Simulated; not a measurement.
# SrFeO2, PBE: a self-consistent calculation at fixed positions

Program: an electronic-structure code (development build), plane waves with its own PAW datasets. The cell is strained, with displaced atoms. It was generated, and needn't be a real material.

## Input

Lengths are in Å, energies in eV and positions fractional. Keys for the starting density, mixing and convergence are left out.

```yaml
crystal:
  lattice:
    - [3.938383, 0.051896, 0.078042]
    - [0.051896, 3.898079, 0.108902]
    - [0.067947, 0.094815, 3.487734]
  atoms:
    - { symbol: Sr, position: [0.543696, 0.481266, 0.543043] }
    - { symbol: Fe, position: [0.97803, 0.980748, 0.016709] }
    - { symbol: O, position: [0.4655, 0.016812, 0.057717] }
    - { symbol: O, position: [0.008358, 0.481302, 0.001346] }
kpoints:
  mp_grid: { grid: [5, 5, 5], shift: [0.5, 0.5, 0.0] }
magnetization:
  spin_polarized: false
scf:
  occupations: { method: fermi_dirac }
  lower_state_search: "off"
hamiltonian:
  pseudopotentials: { kind: paw }
  xc: pbe
basis:
  ecutwfc: 420
```

## Result

- Free energy: -9161.1829 eV per cell, -2290.2957 eV per atom (its zero depends on the PAW datasets)
- Energy extrapolated to zero smearing: -9161.0811 eV per cell
- Valence electrons: 38
- k-points at the start of the run: 63
- Spin: not polarised

Electrons near each atom are the smooth valence density's integral over a sphere (radii in Å: Sr 1.40, Fe 1.40, O 0.95). The spheres may overlap, only waves up to 11 Å⁻¹ are summed, and the values aren't ionic charges.

| Atom | Electrons |
|---|---|
| Sr 1 | 8.17 |
| Fe 2 | 16.06 |
| O 3 | 5.65 |
| O 4 | 5.67 |

Long-wave Fourier components of the smooth valence density, as its integral over the cell times exp(-iG·r), in electrons:

| h k l | d, Å | Re | Im |
|---|---|---|---|
| 1 0 0 | 3.935 | 6.98 | 2.08 |
| 0 1 0 | 3.893 | 6.73 | -0.30 |
| 0 0 1 | 3.482 | 16.3 | -1.58 |
| 1 1 0 | 2.803 | 6.32 | 1.41 |
| 1 -1 0 | 2.734 | 6.52 | -2.02 |
| 0 1 1 | 2.668 | 14.1 | -2.76 |
| 1 0 1 | 2.659 | 13.9 | -1.35 |
| 1 0 -1 | 2.560 | 14.3 | 0.08 |
| 0 1 -1 | 2.528 | 13.2 | 4.17 |
| 1 1 1 | 2.257 | -0.41 | 3.39 |
| 1 -1 -1 | 2.162 | 0.33 | -0.14 |
| 1 -1 1 | 2.138 | 0.24 | 1.59 |
| 1 1 -1 | 2.116 | -0.48 | 1.15 |
| 2 0 0 | 1.968 | 15.5 | 2.09 |

This state isn't known to be the ground state.
